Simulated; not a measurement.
# Tl2Nb2P2S10, PBE: a self-consistent calculation at fixed positions

Program: an electronic-structure code (development build), plane waves with its own PAW datasets. The cell is a crystal's, with a point defect. It was generated, and needn't be a real material.

## Input

Lengths are in Å, energies in eV and positions fractional. Keys for the starting density, mixing and convergence are left out.

```yaml
crystal:
  lattice:
    - [6.546322, 0.005397, 0.032109]
    - [-0.242606, 7.328167, -0.088287]
    - [-1.215833, -2.775502, 8.546909]
  atoms:
    - { symbol: Tl, position: [0.251432, 0.304104, 0.545612] }
    - { symbol: Tl, position: [0.734217, 0.677469, 0.452124] }
    - { symbol: Nb, position: [0.483997, 0.266505, 0.981251] }
    - { symbol: Nb, position: [0.503052, 0.742616, 0.992484] }
    - { symbol: P, position: [0.721078, 0.105558, 0.272881] }
    - { symbol: S, position: [0.273279, 0.910789, 0.739865] }
    - { symbol: S, position: [0.401587, 0.050161, 0.160999] }
    - { symbol: S, position: [0.611995, 0.918427, 0.823172] }
    - { symbol: S, position: [0.324319, 0.515917, 0.125237] }
    - { symbol: P, position: [0.690617, 0.449085, 0.867151] }
    - { symbol: S, position: [0.849817, 0.294674, 0.170428] }
    - { symbol: S, position: [0.174858, 0.695, 0.823587] }
    - { symbol: S, position: [0.181493, 0.161276, 0.833071] }
    - { symbol: S, position: [0.842064, 0.835044, 0.177724] }
    - { symbol: S, position: [0.771053, 0.178382, 0.514693] }
    - { symbol: S, position: [0.239605, 0.822416, 0.507069] }
kpoints:
  mp_grid: { grid: [3, 3, 2], shift: [0.5, 0.5, 0.0] }
magnetization:
  spin_polarized: false
scf:
  occupations: { method: fermi_dirac }
  lower_state_search: "off"
hamiltonian:
  pseudopotentials: { kind: paw }
  xc: pbe
basis:
  ecutwfc: 420
```

## Result

- Free energy: -42528.1048 eV per cell, -2658.0066 eV per atom (its zero depends on the PAW datasets)
- Energy extrapolated to zero smearing: -42528.0184 eV per cell
- Valence electrons: 122
- k-points at the start of the run: 10
- Spin: not polarised

Electrons near each atom are the smooth valence density's integral over a sphere (radii in Å: Tl 1.40, Nb 1.40, P 1.39, S 1.32). The spheres may overlap, only waves up to 11 Å⁻¹ are summed, and the values aren't ionic charges.

| Atom | Electrons |
|---|---|
| Tl 1 | 11.11 |
| Tl 2 | 11.10 |
| Nb 3 | 11.60 |
| Nb 4 | 11.36 |
| P 5 | 5.25 |
| S 6 | 6.16 |
| S 7 | 5.44 |
| S 8 | 5.37 |
| S 9 | 5.35 |
| P 10 | 4.39 |
| S 11 | 5.34 |
| S 12 | 5.45 |
| S 13 | 5.79 |
| S 14 | 5.38 |
| S 15 | 5.33 |
| S 16 | 5.40 |

Long-wave Fourier components of the smooth valence density, as its integral over the cell times exp(-iG·r), in electrons:

| h k l | d, Å | Re | Im |
|---|---|---|---|
| 0 0 1 | 8.519 | 11.3 | 3.11 |
| 0 1 0 | 6.944 | 3.91 | -0.17 |
| 0 1 -1 | 6.495 | 1.94 | -1.71 |
| 1 0 0 | 6.472 | -25.1 | -2.96 |
| 1 0 -1 | 5.563 | -39.7 | 0.02 |
| 1 -1 0 | 4.928 | 6.54 | 0.61 |
| 1 0 1 | 4.823 | -4.35 | -3.97 |
| 0 1 1 | 4.697 | 0.08 | 1.92 |
| 1 1 -1 | 4.679 | 1.48 | 1.77 |
| 1 1 0 | 4.561 | -8.17 | -2.31 |
| 1 -1 1 | 4.496 | -2.97 | -0.50 |
| 0 1 -2 | 4.294 | -3.74 | -1.09 |
| 0 0 2 | 4.260 | 21.3 | 1.11 |
| 1 -1 -1 | 4.068 | -11.1 | 1.97 |

This state isn't known to be the ground state.
